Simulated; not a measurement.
# Cs2PdC2, a composed functional: a self-consistent calculation at fixed positions

Program: an electronic-structure code (development build), plane waves with its own PAW datasets. The cell is strained, with displaced atoms. It was generated, and needn't be a real material.

## Input

Lengths are in Å, energies in eV and positions fractional. Keys for the starting density, mixing and convergence are left out.

```yaml
crystal:
  lattice:
    - [2.941432, 5.16446, 0.145638]
    - [-2.830761, 5.100565, 0.056751]
    - [0.083734, 0.110075, 5.254657]
  atoms:
    - { symbol: Cs, position: [0.338338, 0.336917, 0.286203] }
    - { symbol: Cs, position: [0.699597, 0.667529, 0.724569] }
    - { symbol: Pd, position: [0.985005, 0.997863, 0.977191] }
    - { symbol: C, position: [0.989274, 0.026852, 0.387979] }
    - { symbol: C, position: [0.994966, 0.003738, 0.608156] }
kpoints:
  mp_grid: { grid: [4, 4, 4], shift: [0.0, 0.5, 0.5] }
magnetization:
  spin_polarized: false
scf:
  occupations: { method: fermi_dirac }
  lower_state_search: "off"
hamiltonian:
  pseudopotentials: { kind: paw }
  xc: { exchange: rpbe, correlation: vwn5 }
basis:
  ecutwfc: 420
```

## Result

- Free energy: -19036.6028 eV per cell, -3807.3206 eV per atom (its zero depends on the PAW datasets)
- Energy extrapolated to zero smearing: -19036.6028 eV per cell
- Valence electrons: 44
- k-points at the start of the run: 32
- Spin: not polarised

Electrons near each atom are the smooth valence density's integral over a sphere (radii in Å: Cs 1.40, Pd 1.40, C 1.06). The spheres may overlap, only waves up to 11 Å⁻¹ are summed, and the values aren't ionic charges.

| Atom | Electrons |
|---|---|
| Cs 1 | 6.71 |
| Cs 2 | 6.72 |
| Pd 3 | 17.52 |
| C 4 | 4.50 |
| C 5 | 4.62 |

Long-wave Fourier components of the smooth valence density, as its integral over the cell times exp(-iG·r), in electrons:

| h k l | d, Å | Re | Im |
|---|---|---|---|
| 0 0 1 | 5.250 | 7.79 | 2.24 |
| 1 1 0 | 5.128 | 15.8 | 2.23 |
| 1 0 0 | 5.074 | 17.5 | 2.39 |
| 0 1 0 | 4.984 | 16.4 | -0.37 |
| 1 1 1 | 3.744 | 16.3 | 2.23 |
| 1 0 1 | 3.737 | 1.80 | 3.96 |
| 0 1 -1 | 3.627 | 17.0 | -1.11 |
| 0 1 1 | 3.602 | 2.28 | 2.76 |
| 1 1 -1 | 3.597 | 3.35 | 0.36 |
| 1 0 -1 | 3.566 | 16.7 | -1.45 |
| 2 1 0 | 2.969 | 21.6 | 0.90 |
| 1 2 0 | 2.915 | 21.4 | -0.10 |
| 1 -1 0 | 2.885 | 21.1 | 1.00 |
| 2 1 1 | 2.642 | 6.40 | 3.51 |

This state isn't known to be the ground state.
